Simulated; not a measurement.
# Cr2Ho2O8, PBE: a self-consistent calculation at fixed positions

Program: an electronic-structure code (development build), plane waves with its own PAW datasets. The cell is disordered. It was generated, and needn't be a real material.

## Input

Lengths are in Å, energies in eV and positions fractional. Keys for the starting density, mixing and convergence are left out.

```yaml
crystal:
  lattice:
    - [5.665452, -0.528229, 0.525551]
    - [0.390552, 5.765813, 0.76018]
    - [0.288619, -0.271475, 4.829607]
  atoms:
    - { symbol: Cr, position: [0.134766, 0.428643, 0.309788] }
    - { symbol: Cr, position: [0.819301, 0.465196, 0.915235] }
    - { symbol: Ho, position: [0.162527, 0.023942, 0.766424] }
    - { symbol: Ho, position: [0.718657, 0.075022, 0.377813] }
    - { symbol: O, position: [0.396143, 0.362514, 0.927809] }
    - { symbol: O, position: [0.705789, 0.575303, 0.353643] }
    - { symbol: O, position: [0.481109, 0.644288, 0.071526] }
    - { symbol: O, position: [0.924016, 0.702968, 0.528593] }
    - { symbol: O, position: [0.306536, 0.052246, 0.233986] }
    - { symbol: O, position: [0.184129, 0.584589, 0.70946] }
    - { symbol: O, position: [0.587736, 0.704924, 0.70223] }
    - { symbol: O, position: [0.414176, 0.677282, 0.434639] }
kpoints:
  mp_grid: { grid: [3, 3, 4], shift: [0.5, 0.0, 0.0] }
magnetization:
  spin_polarized: false
scf:
  occupations: { method: fermi_dirac }
  lower_state_search: "off"
hamiltonian:
  pseudopotentials: { kind: paw }
  xc: pbe
basis:
  ecutwfc: 420
```

## Result

- Free energy: -33905.8504 eV per cell, -2825.4875 eV per atom (its zero depends on the PAW datasets)
- Energy extrapolated to zero smearing: -33905.0203 eV per cell
- Valence electrons: 118
- k-points at the start of the run: 19
- Spin: not polarised

Electrons near each atom are the smooth valence density's integral over a sphere (radii in Å: Cr 1.40, Ho 1.40, O 0.95). The spheres may overlap, only waves up to 11 Å⁻¹ are summed, and the values aren't ionic charges.

| Atom | Electrons |
|---|---|
| Cr 1 | 12.96 |
| Cr 2 | 13.03 |
| Ho 3 | 18.82 |
| Ho 4 | 18.84 |
| O 5 | 5.38 |
| O 6 | 5.42 |
| O 7 | 5.40 |
| O 8 | 5.48 |
| O 9 | 5.45 |
| O 10 | 5.44 |
| O 11 | 5.45 |
| O 12 | 5.43 |

Long-wave Fourier components of the smooth valence density, as its integral over the cell times exp(-iG·r), in electrons:

| h k l | d, Å | Re | Im |
|---|---|---|---|
| 0 1 0 | 5.809 | -5.89 | 0.02 |
| 1 0 0 | 5.643 | 3.67 | -2.21 |
| 0 0 1 | 4.771 | -10.7 | -0.30 |
| 1 -1 0 | 4.100 | 1.59 | 2.98 |
| 1 1 0 | 3.997 | -2.33 | -12.3 |
| 1 0 1 | 3.964 | 9.51 | 2.25 |
| 0 1 1 | 3.844 | -19.8 | -4.56 |
| 0 1 -1 | 3.547 | -3.16 | -10.3 |
| 1 0 -1 | 3.389 | -14.1 | -15.8 |
| 1 1 1 | 3.353 | 21.3 | -8.48 |
| 1 -1 1 | 3.201 | 29.5 | -2.90 |
| 1 -1 -1 | 3.026 | -15.7 | -28.5 |
| 0 2 0 | 2.904 | 30.8 | -21.2 |
| 1 1 -1 | 2.838 | -14.8 | -25.6 |

This state isn't known to be the ground state.
